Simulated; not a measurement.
# Ni2S2Tl, r2SCAN +U: a self-consistent calculation at fixed positions

Program: an electronic-structure code (development build), plane waves with its own PAW datasets. The cell matches entry 1538745 of the Crystallography Open Database, at 1.026 times its volume per atom.

## Input

Lengths are in Å, energies in eV and positions fractional. Keys for the starting density, mixing and convergence are left out.

```yaml
crystal:
  lattice:
    - [-1.91245248, 1.91245248, 6.44040562]
    - [1.91245248, -1.91245248, 6.44040562]
    - [1.91245248, 1.91245248, -6.44040562]
  atoms:
    - { symbol: Ni, position: [0.75, 0.25, 0.5] }
    - { symbol: Ni, position: [0.25, 0.75, 0.5] }
    - { symbol: S, position: [0.36, 0.36, 0.0] }
    - { symbol: S, position: [0.64, 0.64, 0.0] }
    - { symbol: Tl, position: [0.0, 0.0, 0.0] }
kpoints:
  mp_grid: { grid: [5, 5, 7], shift: [0.0, 0.0, 0.0] }
magnetization:
  spin_polarized: true
scf:
  occupations: { method: fermi_dirac }
hamiltonian:
  pseudopotentials: { kind: paw }
  xc: r2scan
  hubbard:
    projectors: all-electron-ortho-atomic
    sites: [{ species: Ni, l: d, u_eff: 2.7 }]
basis:
  ecutwfc: 500
```

## Result

- Free energy: -24960.6150 eV per cell, -4992.1230 eV per atom (its zero depends on the PAW datasets)
- Energy extrapolated to zero smearing: -24960.5874 eV per cell
- Valence electrons: 61
- k-points at the start of the run: 88 (the crystal's symmetry wasn't imposed)
- Spin: collinear
- Total spin moment of the cell: about 3.0 μB

Electrons near each atom are the smooth valence density's integral over a sphere (radii in Å: Ni 1.38, S 1.32, Tl 1.40). The spheres may overlap, only waves up to 11 Å⁻¹ are summed, and the values aren't ionic charges. The spin moments are the program's own, from other spheres that don't overlap.

| Atom | Electrons | Spin moment, μB |
|---|---|---|
| Ni 1 | 17.57 | 1.24 |
| Ni 2 | 17.57 | 1.24 |
| S 3 | 5.44 | 0.17 |
| S 4 | 5.44 | 0.17 |
| Tl 5 | 11.21 | 0.02 |

Long-wave Fourier components of the smooth valence density, as its integral over the cell times exp(-iG·r), in electrons:

| h k l | d, Å | Re | Im |
|---|---|---|---|
| 1 1 -1 | 6.440 | -24.3 | 0.00 |
| 1 0 -1 | 3.667 | 3.84 | 0.00 |
| 0 1 0 | 3.667 | 3.82 | 0.00 |
| 0 1 -1 | 3.667 | 3.82 | 0.01 |
| 1 0 0 | 3.667 | 3.82 | -0.01 |
| 2 2 -2 | 3.220 | 30.0 | 0.00 |
| 2 1 -2 | 2.856 | 10.8 | 0.00 |
| 1 2 -2 | 2.856 | 10.8 | -0.03 |
| 1 2 -1 | 2.856 | 10.8 | 0.00 |
| 2 1 -1 | 2.856 | 10.8 | 0.02 |
| 1 -1 0 | 2.705 | -15.2 | 0.03 |
| 0 0 1 | 2.705 | -15.3 | 0.03 |
| 1 1 -2 | 2.494 | 29.5 | 0.02 |
| 2 0 -1 | 2.494 | 29.5 | -0.02 |

This state isn't known to be the ground state.
